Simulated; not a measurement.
# C2OSeF2H4, PBEsol: a self-consistent calculation at fixed positions

Program: an electronic-structure code (development build), plane waves with its own PAW datasets. The system is an isolated atom, molecule or cluster in a periodic box.

## Input

Lengths are in Å, energies in eV and positions fractional. Keys for the starting density, mixing and convergence are left out.

```yaml
crystal:
  lattice:
    - [11.352563, 0.0, 0.0]
    - [0.0, 11.616603, 0.0]
    - [0.0, 0.0, 11.909268]
  atoms:
    - { symbol: C, position: [0.559549948, 0.437846357, 0.443857742] }
    - { symbol: C, position: [0.460384291, 0.524788088, 0.435092351] }
    - { symbol: O, position: [0.363108832, 0.497793229, 0.504593064] }
    - { symbol: Se, position: [0.394708349, 0.531734317, 0.653864899] }
    - { symbol: F, position: [0.636891168, 0.47419611, 0.51931563] }
    - { symbol: H, position: [0.52452625, 0.354855533, 0.465280577] }
    - { symbol: F, position: [0.611297627, 0.430320832, 0.346135101] }
    - { symbol: H, position: [0.432325344, 0.533431877, 0.350239031] }
    - { symbol: H, position: [0.494623752, 0.606497873, 0.458686149] }
    - { symbol: H, position: [0.449472819, 0.645144467, 0.628995016] }
kpoints:
  mp_grid: { grid: [1, 1, 1], shift: [0.0, 0.0, 0.0] }
magnetization:
  spin_polarized: false
scf:
  occupations: { method: fermi_dirac, width: 0.0643 }
  lower_state_search: "off"
hamiltonian:
  pseudopotentials: { kind: paw }
  xc: pbesol
basis:
  ecutwfc: 420
```

## Result

- Free energy: -8138.9264 eV per cell, -813.8926 eV per atom (its zero depends on the PAW datasets)
- Energy extrapolated to zero smearing: -8138.9264 eV per cell
- Valence electrons: 48
- k-points at the start of the run: 1
- Spin: not polarised

Electrons near each atom are the smooth valence density's integral over a sphere (radii in Å: C 1.06, O 0.95, Se 1.40, F 0.96, H 0.66). The spheres may overlap, only waves up to 11 Å⁻¹ are summed, and the values aren't ionic charges.

| Atom | Electrons |
|---|---|
| C 1 | 5.64 |
| C 2 | 4.91 |
| O 3 | 5.79 |
| Se 4 | 15.29 |
| F 5 | 6.88 |
| H 6 | 0.91 |
| F 7 | 6.90 |
| H 8 | 0.90 |
| H 9 | 0.92 |
| H 10 | 0.69 |

Long-wave Fourier components of the smooth valence density, as its integral over the cell times exp(-iG·r), in electrons:

| h k l | d, Å | Re | Im |
|---|---|---|---|
| 0 0 1 | 11.909 | -35.7 | 4.74 |
| 0 1 0 | 11.617 | -44.4 | -1.16 |
| 1 0 0 | 11.353 | -36.6 | -4.41 |
| 0 1 1 | 8.316 | 27.7 | -3.44 |
| 0 1 -1 | 8.316 | 38.4 | 6.27 |
| 1 0 1 | 8.217 | 37.8 | -1.08 |
| 1 0 -1 | 8.217 | 16.3 | 5.05 |
| 1 1 0 | 8.119 | 39.2 | 5.21 |
| 1 -1 0 | 8.119 | 28.1 | 3.82 |
| 1 1 1 | 6.708 | -34.4 | 0.07 |
| 1 1 -1 | 6.708 | -22.8 | -6.16 |
| 1 -1 1 | 6.708 | -35.2 | 2.07 |
| 1 -1 -1 | 6.708 | -7.26 | -4.42 |
| 0 0 2 | 5.955 | 10.7 | -3.73 |

This state isn't known to be the ground state.
